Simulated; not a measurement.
# InNd2, RPBE: a self-consistent calculation at fixed positions

Program: an electronic-structure code (development build), plane waves with its own PAW datasets. The cell is a crystal's, with a point defect. It was generated, and needn't be a real material.

## Input

Lengths are in Å, energies in eV and positions fractional. Keys for the starting density, mixing and convergence are left out.

```yaml
crystal:
  lattice:
    - [5.055392, -0.022715, -0.043776]
    - [-0.022715, 4.937617, 0.07205]
    - [-0.043776, 0.07205, 5.049647]
  atoms:
    - { symbol: In, position: [0.997103, 0.976656, 0.004765] }
    - { symbol: Nd, position: [0.000805, 0.518431, 0.501075] }
    - { symbol: Nd, position: [0.504374, 0.4984, 0.986515] }
kpoints:
  mp_grid: { grid: [4, 4, 4], shift: [0.5, 0.0, 0.0] }
magnetization:
  spin_polarized: false
scf:
  occupations: { method: methfessel_paxton, width: 0.0182 }
  lower_state_search: "off"
hamiltonian:
  pseudopotentials: { kind: paw }
  xc: rpbe
basis:
  ecutwfc: 420
```

## Result

- Free energy: -20284.0312 eV per cell, -6761.3437 eV per atom (its zero depends on the PAW datasets)
- Energy extrapolated to zero smearing: -20284.0311 eV per cell
- Valence electrons: 41
- k-points at the start of the run: 32
- Spin: not polarised

Electrons near each atom are the smooth valence density's integral over a sphere (radii in Å: In 1.40, Nd 1.40). The spheres may overlap, only waves up to 11 Å⁻¹ are summed, and the values aren't ionic charges.

| Atom | Electrons |
|---|---|
| In 1 | 11.42 |
| Nd 2 | 11.49 |
| Nd 3 | 11.49 |

Long-wave Fourier components of the smooth valence density, as its integral over the cell times exp(-iG·r), in electrons:

| h k l | d, Å | Re | Im |
|---|---|---|---|
| 1 0 0 | 5.055 | 10.5 | 0.43 |
| 0 0 1 | 5.048 | 10.4 | 0.62 |
| 0 1 0 | 4.936 | -9.81 | 2.62 |
| 1 0 -1 | 3.603 | -6.96 | 1.29 |
| 0 1 1 | 3.581 | 8.51 | -0.71 |
| 1 -1 0 | 3.547 | 8.50 | -2.27 |
| 1 0 1 | 3.542 | -6.81 | -0.45 |
| 1 1 0 | 3.516 | 8.39 | 2.21 |
| 0 1 -1 | 3.479 | 8.20 | 1.27 |
| 1 -1 -1 | 2.948 | 20.1 | -0.76 |
| 1 1 1 | 2.897 | 19.7 | 0.61 |
| 1 1 -1 | 2.874 | 19.4 | 0.05 |
| 1 -1 1 | 2.858 | 19.4 | -0.20 |
| 2 0 0 | 2.527 | 16.7 | -0.10 |

This state isn't known to be the ground state.
